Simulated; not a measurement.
# Na5SCoO2, LDA: a self-consistent calculation at fixed positions

Program: an electronic-structure code (development build), plane waves with its own PAW datasets. The cell is strained, with displaced atoms. It was generated, and needn't be a real material.

## Input

Lengths are in Å, energies in eV and positions fractional. Keys for the starting density, mixing and convergence are left out.

```yaml
crystal:
  lattice:
    - [4.667543, -0.040642, -0.001038]
    - [-0.040642, 4.465823, 0.056029]
    - [-0.001819, 0.098167, 8.101582]
  atoms:
    - { symbol: Na, position: [0.989036, 0.007003, 0.502505] }
    - { symbol: S, position: [0.502508, 0.483085, 0.496312] }
    - { symbol: Na, position: [0.000524, 0.4967, 0.248724] }
    - { symbol: Na, position: [0.50831, 0.017794, 0.252431] }
    - { symbol: Na, position: [0.989617, 0.49612, 0.748333] }
    - { symbol: Na, position: [0.484208, 0.005034, 0.749517] }
    - { symbol: Co, position: [0.008601, 0.017864, 0.002926], spin: -0.41 }
    - { symbol: O, position: [0.982606, 0.014089, 0.217713] }
    - { symbol: O, position: [0.981224, 0.997871, 0.76963] }
kpoints:
  mp_grid: { grid: [4, 4, 3], shift: [0.0, 0.0, 0.0] }
magnetization:
  spin_polarized: true
scf:
  occupations: { method: gaussian, width: 0.0874 }
  lower_state_search: "off"
hamiltonian:
  pseudopotentials: { kind: paw }
  xc: lda
basis:
  ecutwfc: 420
```

## Result

- Free energy: -14380.0753 eV per cell, -1597.7861 eV per atom (its zero depends on the PAW datasets)
- Valence electrons: 80
- Spin: collinear
- Total spin moment of the cell: about -2.0 μB

Electrons near each atom are the smooth valence density's integral over a sphere (radii in Å: Na 1.40, S 1.32, Co 1.39, O 0.95). The spheres may overlap, only waves up to 11 Å⁻¹ are summed, and the values aren't ionic charges. The spin moments are the program's own, from other spheres that don't overlap.

| Atom | Electrons | Spin moment, μB |
|---|---|---|
| Na 1 | 8.43 | 0.00 |
| S 2 | 5.20 | 0.00 |
| Na 3 | 8.44 | 0.00 |
| Na 4 | 8.39 | 0.00 |
| Na 5 | 8.44 | 0.00 |
| Na 6 | 8.37 | 0.00 |
| Co 7 | 17.07 | -1.59 |
| O 8 | 5.66 | -0.16 |
| O 9 | 5.61 | -0.13 |

Long-wave Fourier components of the smooth valence density, as its integral over the cell times exp(-iG·r), in electrons:

| h k l | d, Å | Re | Im |
|---|---|---|---|
| 0 0 1 | 8.100 | 3.93 | -0.20 |
| 1 0 0 | 4.667 | 28.9 | 1.16 |
| 0 1 0 | 4.464 | 28.6 | -4.30 |
| 0 0 2 | 4.050 | -13.9 | -1.47 |
| 1 0 -1 | 4.044 | 12.1 | -1.23 |
| 1 0 1 | 4.044 | 13.2 | -1.12 |
| 0 1 1 | 3.951 | 11.0 | -0.80 |
| 0 1 -1 | 3.870 | 13.1 | -1.01 |
| 1 -1 0 | 3.255 | 4.76 | 1.17 |
| 1 1 0 | 3.198 | 4.61 | -1.05 |
| 1 0 -2 | 3.059 | 7.84 | 0.63 |
| 1 0 2 | 3.059 | 7.93 | -3.21 |
| 1 -1 -1 | 3.039 | 3.43 | 0.57 |
| 0 1 2 | 3.037 | 7.70 | -1.52 |

This state isn't known to be the ground state.
